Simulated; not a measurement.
# Ru4Ge4Lu4, r2SCAN: a self-consistent calculation at fixed positions

Program: an electronic-structure code (development build), plane waves with its own PAW datasets. The cell matches entry 1521568 of the Crystallography Open Database, at 0.983 times its volume per atom.

## Input

Lengths are in Å, energies in eV and positions fractional. Keys for the starting density, mixing and convergence are left out.

```yaml
crystal:
  lattice:
    - [6.83207, 0.0, 0.0]
    - [0.0, 4.234869, 0.0]
    - [0.0, 0.0, 7.263611]
  atoms:
    - { symbol: Ru, position: [0.158, 0.25, 0.562] }
    - { symbol: Ru, position: [0.342, 0.75, 0.062] }
    - { symbol: Ru, position: [0.658, 0.25, 0.938] }
    - { symbol: Ru, position: [0.842, 0.75, 0.438] }
    - { symbol: Ge, position: [0.794, 0.25, 0.612] }
    - { symbol: Ge, position: [0.706, 0.75, 0.112] }
    - { symbol: Ge, position: [0.294, 0.25, 0.888] }
    - { symbol: Ge, position: [0.206, 0.75, 0.388] }
    - { symbol: Lu, position: [0.495, 0.25, 0.309] }
    - { symbol: Lu, position: [0.005, 0.75, 0.809] }
    - { symbol: Lu, position: [0.995, 0.25, 0.191] }
    - { symbol: Lu, position: [0.505, 0.75, 0.691] }
kpoints:
  mp_grid: { grid: [3, 4, 3], shift: [0.0, 0.0, 0.0] }
magnetization:
  spin_polarized: false
scf:
  occupations: { method: fermi_dirac, width: 0.149 }
  lower_state_search: "off"
hamiltonian:
  pseudopotentials: { kind: paw }
  xc: r2scan
basis:
  ecutwfc: 500
```

## Result

- Free energy: -99758.7348 eV per cell, -8313.2279 eV per atom (its zero depends on the PAW datasets)
- Energy extrapolated to zero smearing: -99758.4857 eV per cell
- Valence electrons: 220
- k-points at the start of the run: 12
- Spin: not polarised

Electrons near each atom are the smooth valence density's integral over a sphere (radii in Å: Ru 1.40, Ge 1.40, Lu 1.40). The spheres may overlap, only waves up to 11 Å⁻¹ are summed, and the values aren't ionic charges.

| Atom | Electrons |
|---|---|
| Ru 1 | 15.41 |
| Ru 2 | 15.41 |
| Ru 3 | 15.41 |
| Ru 4 | 15.41 |
| Ge 5 | 13.41 |
| Ge 6 | 13.41 |
| Ge 7 | 13.41 |
| Ge 8 | 13.41 |
| Lu 9 | 22.95 |
| Lu 10 | 22.95 |
| Lu 11 | 22.95 |
| Lu 12 | 22.95 |

Long-wave Fourier components of the smooth valence density, as its integral over the cell times exp(-iG·r), in electrons:

| h k l | d, Å | Re | Im |
|---|---|---|---|
| 1 0 1 | 4.977 | -5.88 | 0.00 |
| 1 0 -1 | 4.977 | -5.88 | 0.00 |
| 0 1 1 | 3.659 | -25.9 | 0.00 |
| 0 1 -1 | 3.659 | 25.9 | 0.00 |
| 0 0 2 | 3.632 | -17.0 | 0.00 |
| 2 0 0 | 3.416 | 20.6 | 0.00 |
| 1 1 1 | 3.225 | 3.34 | 0.00 |
| 1 1 -1 | 3.225 | 3.34 | 0.00 |
| 1 -1 1 | 3.225 | -3.34 | 0.00 |
| 1 -1 -1 | 3.225 | -3.34 | 0.00 |
| 1 0 2 | 3.207 | 15.5 | 0.00 |
| 1 0 -2 | 3.207 | -15.5 | 0.00 |
| 2 0 1 | 3.091 | 4.52 | 0.00 |
| 2 0 -1 | 3.091 | -4.52 | 0.00 |

This state isn't known to be the ground state.
